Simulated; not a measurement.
# HI, PBE: a self-consistent calculation at fixed positions

Program: an electronic-structure code (development build), plane waves with its own PAW datasets. The system is an isolated atom, molecule or cluster in a periodic box.

## Input

Lengths are in Å, energies in eV and positions fractional. Keys for the starting density, mixing and convergence are left out.

```yaml
crystal:
  lattice:
    - [10.076122, 0.0, 0.0]
    - [0.0, 9.006287, 0.0]
    - [0.0, 0.0, 9.86561]
  atoms:
    - { symbol: H, position: [0.74304, 0.58588, 0.769499] }
    - { symbol: I, position: [0.890791, 0.714161, 0.88629] }
kpoints:
  mp_grid: { grid: [1, 1, 1], shift: [0.0, 0.0, 0.0] }
magnetization:
  spin_polarized: false
scf:
  occupations: { method: fermi_dirac }
  lower_state_search: "off"
hamiltonian:
  pseudopotentials: { kind: paw }
  xc: pbe
basis:
  ecutwfc: 420
```

## Result

- Free energy: -7527.1962 eV per cell, -3763.5981 eV per atom (its zero depends on the PAW datasets)
- Energy extrapolated to zero smearing: -7527.1961 eV per cell
- Valence electrons: 18
- k-points at the start of the run: 1
- Spin: not polarised

Electrons near each atom are the smooth valence density's integral over a sphere (radii in Å: H 0.66, I 1.40). The spheres may overlap, only waves up to 11 Å⁻¹ are summed, and the values aren't ionic charges.

| Atom | Electrons |
|---|---|
| H 1 | 0.43 |
| I 2 | 14.91 |

Long-wave Fourier components of the smooth valence density, as its integral over the cell times exp(-iG·r), in electrons:

| h k l | d, Å | Re | Im |
|---|---|---|---|
| 1 0 0 | 10.076 | 12.5 | 11.1 |
| 0 0 1 | 9.866 | 12.3 | 11.4 |
| 0 1 0 | 9.006 | -4.32 | 16.0 |
| 1 0 1 | 7.049 | 1.70 | 15.2 |
| 1 0 -1 | 7.049 | 16.0 | -0.29 |
| 1 1 0 | 6.715 | -12.4 | 8.52 |
| 1 -1 0 | 6.715 | 7.13 | -14.1 |
| 0 1 1 | 6.652 | -12.7 | 8.22 |
| 0 1 -1 | 6.652 | 7.37 | 14.0 |
| 1 1 1 | 5.551 | -13.8 | -1.37 |
| 1 1 -1 | 5.551 | -3.54 | 14.3 |
| 1 -1 1 | 5.551 | 13.8 | -5.12 |
| 1 -1 -1 | 5.551 | -4.17 | -14.3 |
| 2 0 0 | 5.038 | 1.91 | 13.5 |

This state isn't known to be the ground state.
